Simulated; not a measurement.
# YNb6Sn6, r2SCAN: a self-consistent calculation at fixed positions

Program: an electronic-structure code (development build), plane waves with its own PAW datasets. The cell is strained, with displaced atoms. It was generated, and needn't be a real material.

## Input

Lengths are in Å, energies in eV and positions fractional. Keys for the starting density, mixing and convergence are left out.

```yaml
crystal:
  lattice:
    - [2.930885, 5.066314, -0.009445]
    - [-2.853268, 5.021502, -0.041305]
    - [0.052641, -0.048412, 9.464063]
  atoms:
    - { symbol: "Y", position: [0.994545, 0.98162, 0.521877] }
    - { symbol: Nb, position: [0.497294, 0.455928, 0.254447] }
    - { symbol: Nb, position: [0.477338, 0.037078, 0.263452] }
    - { symbol: Nb, position: [0.041599, 0.471062, 0.239499] }
    - { symbol: Nb, position: [0.969591, 0.523279, 0.75722] }
    - { symbol: Nb, position: [0.496763, 0.979868, 0.743831] }
    - { symbol: Nb, position: [0.521213, 0.53086, 0.721317] }
    - { symbol: Sn, position: [0.935968, 0.03401, 0.183353] }
    - { symbol: Sn, position: [0.013321, 0.974931, 0.855811] }
    - { symbol: Sn, position: [0.646008, 0.702746, 0.978345] }
    - { symbol: Sn, position: [0.316076, 0.333234, 0.001309] }
    - { symbol: Sn, position: [0.685471, 0.631835, 0.511583] }
    - { symbol: Sn, position: [0.298322, 0.368644, 0.492716] }
kpoints:
  mp_grid: { grid: [4, 4, 2], shift: [0.5, 0.0, 0.0] }
magnetization:
  spin_polarized: false
scf:
  occupations: { method: fermi_dirac, width: 0.0101 }
  lower_state_search: "off"
hamiltonian:
  pseudopotentials: { kind: paw }
  xc: r2scan
basis:
  ecutwfc: 500
```

## Result

- Free energy: -67472.7126 eV per cell, -5190.2087 eV per atom (its zero depends on the PAW datasets)
- Energy extrapolated to zero smearing: -67472.7110 eV per cell
- Valence electrons: 173
- k-points at the start of the run: 16
- Spin: not polarised

Electrons near each atom are the smooth valence density's integral over a sphere (radii in Å: Y 1.40, Nb 1.40, Sn 1.40). The spheres may overlap, only waves up to 11 Å⁻¹ are summed, and the values aren't ionic charges.

| Atom | Electrons |
|---|---|
| Y 1 | 8.81 |
| Nb 2 | 11.64 |
| Nb 3 | 11.61 |
| Nb 4 | 11.58 |
| Nb 5 | 11.55 |
| Nb 6 | 11.56 |
| Nb 7 | 11.69 |
| Sn 8 | 12.48 |
| Sn 9 | 12.31 |
| Sn 10 | 12.47 |
| Sn 11 | 12.46 |
| Sn 12 | 12.71 |
| Sn 13 | 12.63 |

Long-wave Fourier components of the smooth valence density, as its integral over the cell times exp(-iG·r), in electrons:

| h k l | d, Å | Re | Im |
|---|---|---|---|
| 0 0 1 | 9.463 | 0.78 | 1.60 |
| 1 0 0 | 5.051 | -10.1 | 0.83 |
| 1 1 0 | 5.043 | -14.1 | 3.04 |
| 0 1 0 | 4.984 | -13.7 | -0.91 |
| 0 0 2 | 4.732 | -17.3 | 0.07 |
| 1 1 -1 | 4.470 | -13.8 | 2.39 |
| 1 0 1 | 4.465 | -0.87 | -0.58 |
| 1 0 -1 | 4.447 | 8.85 | 0.04 |
| 0 1 -1 | 4.437 | 26.1 | 0.59 |
| 1 1 1 | 4.432 | 11.8 | -0.15 |
| 0 1 1 | 4.383 | -7.71 | -0.77 |
| 1 1 -2 | 3.469 | -4.49 | 3.02 |
| 1 0 2 | 3.461 | 1.65 | -1.72 |
| 0 1 -2 | 3.457 | -4.27 | 0.44 |

This state isn't known to be the ground state.
